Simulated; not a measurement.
# CsTaF6, r2SCAN: a self-consistent calculation at fixed positions

Program: an electronic-structure code (development build), plane waves with its own PAW datasets. The cell is a known structure type with other elements put in, at an estimated volume. It was generated, and needn't be a real material.

## Input

Lengths are in Å, energies in eV and positions fractional. Keys for the starting density, mixing and convergence are left out.

```yaml
crystal:
  lattice:
    - [3.794656, 2.190847, 2.644036]
    - [-3.794656, 2.190847, 2.644036]
    - [0.0, -4.381694, 2.644036]
  atoms:
    - { symbol: Cs, position: [0.5, 0.5, 0.5] }
    - { symbol: Ta, position: [0.0, 0.0, 0.0] }
    - { symbol: F, position: [0.1993, 0.2839, 0.9179] }
    - { symbol: F, position: [0.9179, 0.1993, 0.2839] }
    - { symbol: F, position: [0.2839, 0.9179, 0.1993] }
    - { symbol: F, position: [0.8007, 0.7161, 0.0821] }
    - { symbol: F, position: [0.0821, 0.8007, 0.7161] }
    - { symbol: F, position: [0.7161, 0.0821, 0.8007] }
kpoints:
  mp_grid: { grid: [4, 4, 4], shift: [0.5, 0.5, 0.5] }
magnetization:
  spin_polarized: false
scf:
  occupations: { method: fermi_dirac }
  lower_state_search: "off"
hamiltonian:
  pseudopotentials: { kind: paw }
  xc: r2scan
basis:
  ecutwfc: 500
```

## Result

- Free energy: -20498.2453 eV per cell, -2562.2807 eV per atom (its zero depends on the PAW datasets)
- Energy extrapolated to zero smearing: -20498.2453 eV per cell
- Valence electrons: 64
- k-points at the start of the run: 12
- Spin: not polarised

Electrons near each atom are the smooth valence density's integral over a sphere (radii in Å: Cs 1.40, Ta 1.40, F 0.96). The spheres may overlap, only waves up to 11 Å⁻¹ are summed, and the values aren't ionic charges.

| Atom | Electrons |
|---|---|
| Cs 1 | 6.71 |
| Ta 2 | 13.68 |
| F 3 | 6.86 |
| F 4 | 6.86 |
| F 5 | 6.86 |
| F 6 | 6.86 |
| F 7 | 6.86 |
| F 8 | 6.86 |

Long-wave Fourier components of the smooth valence density, as the integral over the cell of the density times exp(-iG·r), in electrons:

| h k l | d, Å | Re | Im |
|---|---|---|---|
| 0 0 1 | 5.061 | 16.3 | 0.00 |
| 0 1 0 | 5.061 | 16.3 | 0.00 |
| 1 0 0 | 5.061 | 16.3 | 0.00 |
| 0 1 -1 | 3.795 | 12.3 | 0.00 |
| 1 -1 0 | 3.795 | 12.3 | 0.00 |
| 1 0 -1 | 3.795 | 12.3 | 0.00 |
| 1 0 1 | 3.396 | 11.5 | 0.00 |
| 1 1 0 | 3.396 | 11.5 | 0.00 |
| 0 1 1 | 3.396 | 11.5 | 0.00 |
| 1 1 -1 | 3.036 | 9.88 | 0.00 |
| 1 -1 1 | 3.036 | 9.88 | 0.00 |
| 1 -1 -1 | 3.036 | 9.88 | 0.00 |
| 1 1 1 | 2.644 | -21.6 | 0.00 |
| 0 0 2 | 2.530 | -4.73 | 0.00 |

This state isn't known to be the ground state.
